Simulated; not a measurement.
# Mg3NF3Pd3Pr, r2SCAN: a self-consistent calculation at fixed positions

Program: an electronic-structure code (development build), plane waves with its own PAW datasets. The cell is a stack of two films. It was generated, and needn't be a real material.

## Input

Lengths are in Å, energies in eV and positions fractional. Keys for the starting density, mixing and convergence are left out.

```yaml
crystal:
  lattice:
    - [4.121813, 0.027249, -0.019127]
    - [-0.027249, -4.157226, -0.015824]
    - [-0.040648, 0.033629, 8.700854]
  atoms:
    - { symbol: Mg, position: [0.702336, 0.225701, 0.114351] }
    - { symbol: Mg, position: [0.169231, 0.735127, 0.128601] }
    - { symbol: Mg, position: [0.658249, 0.743166, 0.352104] }
    - { symbol: "N", position: [0.673318, 0.785312, 0.124475] }
    - { symbol: F, position: [0.22408, 0.702126, 0.382101] }
    - { symbol: F, position: [0.701523, 0.208802, 0.367632] }
    - { symbol: F, position: [0.189277, 0.2304, 0.110774] }
    - { symbol: Pd, position: [0.867614, 0.129083, 0.627633] }
    - { symbol: Pd, position: [0.874099, 0.626055, 0.843692] }
    - { symbol: Pd, position: [0.32362, 0.11818, 0.844752] }
    - { symbol: Pr, position: [0.359589, 0.64453, 0.629969] }
kpoints:
  mp_grid: { grid: [5, 4, 2], shift: [0.0, 0.0, 0.5] }
magnetization:
  spin_polarized: false
scf:
  occupations: { method: fermi_dirac }
  lower_state_search: standard
hamiltonian:
  pseudopotentials: { kind: paw }
  xc: r2scan
basis:
  ecutwfc: 500
```

## Result

- Free energy: -36506.1936 eV per cell, -3318.7449 eV per atom (its zero depends on the PAW datasets)
- Energy extrapolated to zero smearing: -36506.0328 eV per cell
- Valence electrons: 123
- k-points at the start of the run: 20
- Spin: not polarised

Electrons near each atom are the smooth valence density's integral over a sphere (radii in Å: Mg 1.40, N 1.02, F 0.96, Pd 1.40, Pr 1.40). The spheres may overlap, only waves up to 11 Å⁻¹ are summed, and the values aren't ionic charges.

| Atom | Electrons |
|---|---|
| Mg 1 | 9.80 |
| Mg 2 | 9.55 |
| Mg 3 | 10.02 |
| N 4 | 5.02 |
| F 5 | 6.83 |
| F 6 | 6.77 |
| F 7 | 6.81 |
| Pd 8 | 17.42 |
| Pd 9 | 17.38 |
| Pd 10 | 17.39 |
| Pr 11 | 10.69 |

Long-wave Fourier components of the smooth valence density, as its integral over the cell times exp(-iG·r), in electrons:

| h k l | d, Å | Re | Im |
|---|---|---|---|
| 0 0 1 | 8.700 | 6.34 | 11.1 |
| 0 0 2 | 4.350 | -12.6 | -2.59 |
| 0 1 0 | 4.157 | 7.04 | 2.68 |
| 1 0 0 | 4.121 | 4.72 | 7.13 |
| 0 1 -1 | 3.762 | -8.85 | -6.67 |
| 0 1 1 | 3.740 | 6.73 | -1.26 |
| 1 0 -1 | 3.738 | -0.52 | -17.5 |
| 1 0 1 | 3.711 | 6.39 | 0.30 |
| 0 1 -2 | 3.017 | 12.7 | 3.13 |
| 1 0 -2 | 3.006 | 0.37 | 6.08 |
| 0 1 2 | 2.994 | -12.7 | -10.0 |
| 1 0 2 | 2.978 | -0.31 | -9.39 |
| 1 -1 0 | 2.946 | -8.85 | -1.80 |
| 1 1 0 | 2.908 | 2.26 | 0.76 |

This state isn't known to be the ground state.
